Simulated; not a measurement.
# Sr2N3H8, a composed functional: a self-consistent calculation at fixed positions

Program: an electronic-structure code (development build), plane waves with its own PAW datasets. The cell is a crystal's, with a point defect. It was generated, and needn't be a real material.

## Input

Lengths are in Å, energies in eV and positions fractional. Keys for the starting density, mixing and convergence are left out.

```yaml
crystal:
  lattice:
    - [-0.01535, 5.580674, -0.019006]
    - [5.442682, -0.01535, -0.054766]
    - [2.768472, 2.801682, -5.32813]
  atoms:
    - { symbol: Sr, position: [0.001937, 0.002533, 0.997804] }
    - { symbol: Sr, position: [0.752989, 0.239063, 0.500604] }
    - { symbol: "N", position: [0.994326, 0.486039, 0.024597] }
    - { symbol: "N", position: [0.506, 0.008352, 0.987354] }
    - { symbol: "N", position: [0.757759, 0.75001, 0.485091] }
    - { symbol: H, position: [0.861824, 0.706721, 0.590422] }
    - { symbol: H, position: [0.454301, 0.788674, 0.101172] }
    - { symbol: H, position: [0.537508, 0.699266, 0.603271] }
    - { symbol: H, position: [0.455515, 0.118394, 0.101115] }
    - { symbol: H, position: [0.895302, 0.546449, 0.900375] }
    - { symbol: H, position: [0.305497, 0.143157, 0.395275] }
    - { symbol: H, position: [0.203966, 0.549988, 0.907744] }
    - { symbol: H, position: [0.313336, 0.465662, 0.394894] }
kpoints:
  mp_grid: { grid: [4, 4, 4], shift: [0.0, 0.0, 0.0] }
magnetization:
  spin_polarized: false
scf:
  occupations: { method: gaussian, width: 0.0699 }
  lower_state_search: "off"
hamiltonian:
  pseudopotentials: { kind: paw }
  xc: { exchange: pbe, correlation: lyp }
basis:
  ecutwfc: 420
```

## Result

- Free energy: -8370.6991 eV per cell, -643.8999 eV per atom (its zero depends on the PAW datasets)
- Energy extrapolated to zero smearing: -8370.6916 eV per cell
- Valence electrons: 43
- k-points at the start of the run: 36
- Spin: not polarised

Electrons near each atom are the smooth valence density's integral over a sphere (radii in Å: Sr 1.40, N 1.02, H 0.66). The spheres may overlap, only waves up to 11 Å⁻¹ are summed, and the values aren't ionic charges.

| Atom | Electrons |
|---|---|
| Sr 1 | 8.02 |
| Sr 2 | 8.04 |
| N 3 | 5.14 |
| N 4 | 5.12 |
| N 5 | 5.15 |
| H 6 | 0.93 |
| H 7 | 0.89 |
| H 8 | 0.85 |
| H 9 | 0.83 |
| H 10 | 0.81 |
| H 11 | 0.54 |
| H 12 | 0.93 |
| H 13 | 0.54 |

Long-wave Fourier components of the smooth valence density, as its integral over the cell times exp(-iG·r), in electrons:

| h k l | d, Å | Re | Im |
|---|---|---|---|
| 0 0 1 | 5.290 | 4.36 | -1.06 |
| 1 0 1 | 4.950 | 5.72 | -10.7 |
| 1 0 0 | 4.922 | 5.87 | 10.3 |
| 0 1 1 | 4.880 | 5.59 | 1.62 |
| 0 1 0 | 4.800 | 6.04 | -1.94 |
| 1 -1 0 | 3.907 | -4.08 | 0.49 |
| 1 1 1 | 3.885 | -4.12 | 0.01 |
| 1 1 2 | 3.161 | -3.29 | 0.06 |
| 1 -1 -1 | 3.158 | -3.38 | 0.19 |
| 1 -1 1 | 3.128 | -3.40 | -0.28 |
| 1 1 0 | 3.103 | -3.28 | 0.42 |
| 1 0 2 | 2.991 | 5.64 | 7.68 |
| 0 1 2 | 2.988 | 5.52 | -0.91 |
| 1 0 -1 | 2.972 | 5.43 | -8.03 |

This state isn't known to be the ground state.
